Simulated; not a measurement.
# ZnWF6Sr2, a composed functional: a self-consistent calculation at fixed positions

Program: an electronic-structure code (development build), plane waves with its own PAW datasets. The cell is a slab in vacuum. It was generated, and needn't be a real material.

## Input

Lengths are in Å, energies in eV and positions fractional. Keys for the starting density, mixing and convergence are left out.

```yaml
crystal:
  lattice:
    - [8.489822, 0.0, 0.0]
    - [0.019258, 5.810953, 0.0]
    - [0.0, 0.0, 13.696355]
  atoms:
    - { symbol: Zn, position: [0.899092, 0.38749, 0.158449], spin: 0.0 }
    - { symbol: W, position: [0.390792, 0.40466, 0.162621], spin: 1.0 }
    - { symbol: F, position: [0.382229, 0.682421, 0.049418], spin: 0.0 }
    - { symbol: F, position: [0.895284, 0.164731, 0.065316], spin: 0.0 }
    - { symbol: F, position: [0.881955, 0.614449, 0.064683], spin: 0.0 }
    - { symbol: F, position: [0.397639, 0.128258, 0.048711], spin: 0.0 }
    - { symbol: F, position: [0.659129, 0.388718, 0.166277], spin: 0.0 }
    - { symbol: F, position: [0.108171, 0.366004, 0.157962], spin: 0.0 }
    - { symbol: Sr, position: [0.633821, 0.8954, 0.16683], spin: 0.0 }
    - { symbol: Sr, position: [0.126898, 0.895302, 0.168238], spin: 0.0 }
kpoints:
  mp_grid: { grid: [2, 3, 1], shift: [0.5, 0.0, 0.0] }
magnetization:
  spin_polarized: true
scf:
  occupations: { method: fermi_dirac, width: 0.0104 }
hamiltonian:
  pseudopotentials: { kind: paw }
  xc: { exchange: r2scan, correlation: pbesol }
basis:
  ecutwfc: 500
```

## Result

- Free energy: -25732.7375 eV per cell, -2573.2737 eV per atom (its zero depends on the PAW datasets)
- Energy extrapolated to zero smearing: -25732.7375 eV per cell
- Valence electrons: 88
- k-points at the start of the run: 3
- Spin: collinear
- Total spin moment of the cell: about 4.0 μB

Electrons near each atom are the smooth valence density's integral over a sphere (radii in Å: Zn 1.40, W 1.40, F 0.96, Sr 1.40). The spheres may overlap, only waves up to 11 Å⁻¹ are summed, and the values aren't ionic charges. The spin moments are the program's own, from other spheres that don't overlap.

| Atom | Electrons | Spin moment, μB |
|---|---|---|
| Zn 1 | 12.39 | -0.01 |
| W 2 | 11.88 | 1.95 |
| F 3 | 6.68 | 0.11 |
| F 4 | 6.76 | -0.02 |
| F 5 | 6.74 | -0.02 |
| F 6 | 6.68 | 0.10 |
| F 7 | 6.73 | 0.02 |
| F 8 | 6.79 | 0.00 |
| Sr 9 | 7.85 | 0.02 |
| Sr 10 | 7.85 | 0.01 |

Long-wave Fourier components of the smooth valence density, as its integral over the cell times exp(-iG·r), in electrons:

| h k l | d, Å | Re | Im |
|---|---|---|---|
| 0 0 1 | 13.696 | 56.2 | -58.9 |
| 1 0 0 | 8.490 | 1.07 | 0.44 |
| 1 0 1 | 7.216 | 1.87 | -1.75 |
| 1 0 -1 | 7.216 | -0.62 | 1.83 |
| 0 0 2 | 6.848 | -3.71 | -64.1 |
| 0 1 0 | 5.811 | -15.0 | -13.6 |
| 0 1 1 | 5.349 | -19.2 | 5.35 |
| 0 1 -1 | 5.349 | 3.37 | -20.0 |
| 1 0 2 | 5.330 | 0.77 | -4.69 |
| 1 0 -2 | 5.330 | -3.32 | 1.95 |
| 1 1 0 | 4.803 | -0.39 | -6.49 |
| 1 -1 0 | 4.788 | -4.80 | 1.41 |
| 0 0 3 | 4.566 | -33.6 | -25.1 |
| 1 1 1 | 4.532 | -4.48 | -5.72 |

This state isn't known to be the ground state.
